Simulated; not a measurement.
# Ca2Mo2O8, a composed functional: a self-consistent calculation at fixed positions

Program: an electronic-structure code (development build), plane waves with its own PAW datasets. The cell is strained, with displaced atoms. It was generated, and needn't be a real material.

## Input

Lengths are in Å, energies in eV and positions fractional. Keys for the starting density, mixing and convergence are left out.

```yaml
crystal:
  lattice:
    - [-2.63489285, 5.38078599, 2.66962553]
    - [2.52666642, -5.33852668, 2.56008261]
    - [2.70364697, 5.37066936, -2.57938358]
  atoms:
    - { symbol: Ca, position: [0.60797399, 0.25097838, 0.86239022] }
    - { symbol: Ca, position: [0.38945233, 0.74634096, 0.13570503] }
    - { symbol: Mo, position: [0.12286386, 0.24889738, 0.37490725] }
    - { symbol: Mo, position: [0.87930003, 0.75374121, 0.634647] }
    - { symbol: O, position: [0.18139939, 0.12802888, 0.87313169] }
    - { symbol: O, position: [0.75115732, 0.37743761, 0.55548739] }
    - { symbol: O, position: [0.8244895, 0.87999063, 0.1297876] }
    - { symbol: O, position: [0.25059406, 0.61999782, 0.43997804] }
    - { symbol: O, position: [0.03548554, 0.32409542, 0.72722987] }
    - { symbol: O, position: [0.40743257, 0.19144049, 0.21844509] }
    - { symbol: O, position: [0.96492243, 0.67753163, 0.27847176] }
    - { symbol: O, position: [0.60655486, 0.82169814, 0.7783911] }
kpoints:
  mp_grid: { grid: [4, 5, 4], shift: [0.0, 0.5, 0.5] }
magnetization:
  spin_polarized: false
scf:
  occupations: { method: fermi_dirac }
  lower_state_search: "off"
hamiltonian:
  pseudopotentials: { kind: paw }
  xc: { exchange: { rpw86: 0.44, slater: 0.56 }, correlation: pbesol }
basis:
  ecutwfc: 420
```

## Result

- Free energy: -17856.7664 eV per cell, -1488.0639 eV per atom (its zero depends on the PAW datasets)
- Energy extrapolated to zero smearing: -17856.7664 eV per cell
- Valence electrons: 96
- k-points at the start of the run: 40
- Spin: not polarised

Electrons near each atom are the smooth valence density's integral over a sphere (radii in Å: Ca 1.40, Mo 1.40, O 0.95). The spheres may overlap, only waves up to 11 Å⁻¹ are summed, and the values aren't ionic charges.

| Atom | Electrons |
|---|---|
| Ca 1 | 8.60 |
| Ca 2 | 8.59 |
| Mo 3 | 14.37 |
| Mo 4 | 14.51 |
| O 5 | 5.89 |
| O 6 | 5.92 |
| O 7 | 5.88 |
| O 8 | 5.89 |
| O 9 | 5.61 |
| O 10 | 5.61 |
| O 11 | 5.59 |
| O 12 | 5.63 |

Long-wave Fourier components of the smooth valence density, as its integral over the cell times exp(-iG·r), in electrons:

| h k l | d, Å | Re | Im |
|---|---|---|---|
| 1 -1 1 | 5.375 | 2.91 | 0.05 |
| 1 0 0 | 4.733 | 9.95 | 0.08 |
| 0 0 1 | 4.726 | -6.70 | 0.31 |
| 1 -1 0 | 4.678 | 7.67 | 0.16 |
| 0 1 -1 | 4.671 | 9.63 | -0.41 |
| 1 0 -1 | 3.743 | 0.38 | -0.34 |
| 0 1 0 | 3.653 | -0.51 | -0.38 |
| 2 -1 0 | 3.076 | 27.1 | 0.19 |
| 0 1 -2 | 3.068 | -27.8 | -0.47 |
| 1 0 1 | 3.050 | -27.1 | 0.34 |
| 1 -2 1 | 2.993 | 27.1 | -0.25 |
| 2 -1 1 | 2.979 | -5.47 | 0.26 |
| 1 -1 2 | 2.974 | -7.95 | 0.37 |
| 2 -2 1 | 2.938 | 7.10 | -0.35 |

This state isn't known to be the ground state.
